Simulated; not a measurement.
# Sc2Zn2Si2, r2SCAN: a self-consistent calculation at fixed positions

Program: an electronic-structure code (development build), plane waves with its own PAW datasets. The cell is a known structure type with other elements put in, at an estimated volume, with no exact symmetry. It was generated, and needn't be a real material.

## Input

Lengths are in Å, energies in eV and positions fractional. Keys for the starting density, mixing and convergence are left out.

```yaml
crystal:
  lattice:
    - [2.23470338, 3.78281954, 0.04104804]
    - [-2.19520921, 3.76001842, 0.06029674]
    - [-0.03095391, 0.09409138, 7.03488043]
  atoms:
    - { symbol: Sc, position: [0.027576, 0.029084, 0.227738] }
    - { symbol: Sc, position: [0.970517, 0.024203, 0.785547] }
    - { symbol: Zn, position: [0.292758, 0.347747, 0.056238] }
    - { symbol: Zn, position: [0.635841, 0.61919, 0.588089] }
    - { symbol: Si, position: [0.264257, 0.398333, 0.520536] }
    - { symbol: Si, position: [0.686364, 0.62578, 0.98107] }
kpoints:
  mp_grid: { grid: [5, 5, 3], shift: [0.5, 0.0, 0.0] }
magnetization:
  spin_polarized: false
scf:
  occupations: { method: methfessel_paxton, width: 0.0319 }
  lower_state_search: "off"
hamiltonian:
  pseudopotentials: { kind: paw }
  xc: r2scan
basis:
  ecutwfc: 500
```

## Result

- Free energy: -12211.9753 eV per cell, -2035.3292 eV per atom (its zero depends on the PAW datasets)
- Energy extrapolated to zero smearing: -12211.9753 eV per cell
- Valence electrons: 54
- k-points at the start of the run: 38
- Spin: not polarised

Electrons near each atom are the smooth valence density's integral over a sphere (radii in Å: Sc 1.40, Zn 1.40, Si 1.40). The spheres may overlap, only waves up to 11 Å⁻¹ are summed, and the values aren't ionic charges.

| Atom | Electrons |
|---|---|
| Sc 1 | 9.42 |
| Sc 2 | 9.52 |
| Zn 3 | 11.47 |
| Zn 4 | 11.44 |
| Si 5 | 3.20 |
| Si 6 | 3.35 |

Long-wave Fourier components of the smooth valence density, as its integral over the cell times exp(-iG·r), in electrons:

| h k l | d, Å | Re | Im |
|---|---|---|---|
| 0 0 1 | 7.033 | 4.51 | 2.64 |
| 1 0 0 | 3.837 | 5.21 | -2.08 |
| 0 1 0 | 3.802 | -0.44 | -3.63 |
| 1 1 0 | 3.770 | 6.47 | -4.67 |
| 0 0 2 | 3.516 | 0.97 | -13.1 |
| 1 0 1 | 3.377 | -4.12 | -13.4 |
| 0 1 1 | 3.375 | -2.60 | -12.6 |
| 1 1 1 | 3.361 | 2.07 | 13.3 |
| 1 0 -1 | 3.360 | 13.9 | -8.51 |
| 0 1 -1 | 3.315 | 9.26 | -8.64 |
| 1 1 -1 | 3.286 | -6.91 | 9.16 |
| 0 1 2 | 2.609 | -16.5 | 8.18 |
| 1 1 2 | 2.607 | -17.6 | 7.06 |
| 1 0 2 | 2.600 | -14.7 | 3.57 |

This state isn't known to be the ground state.
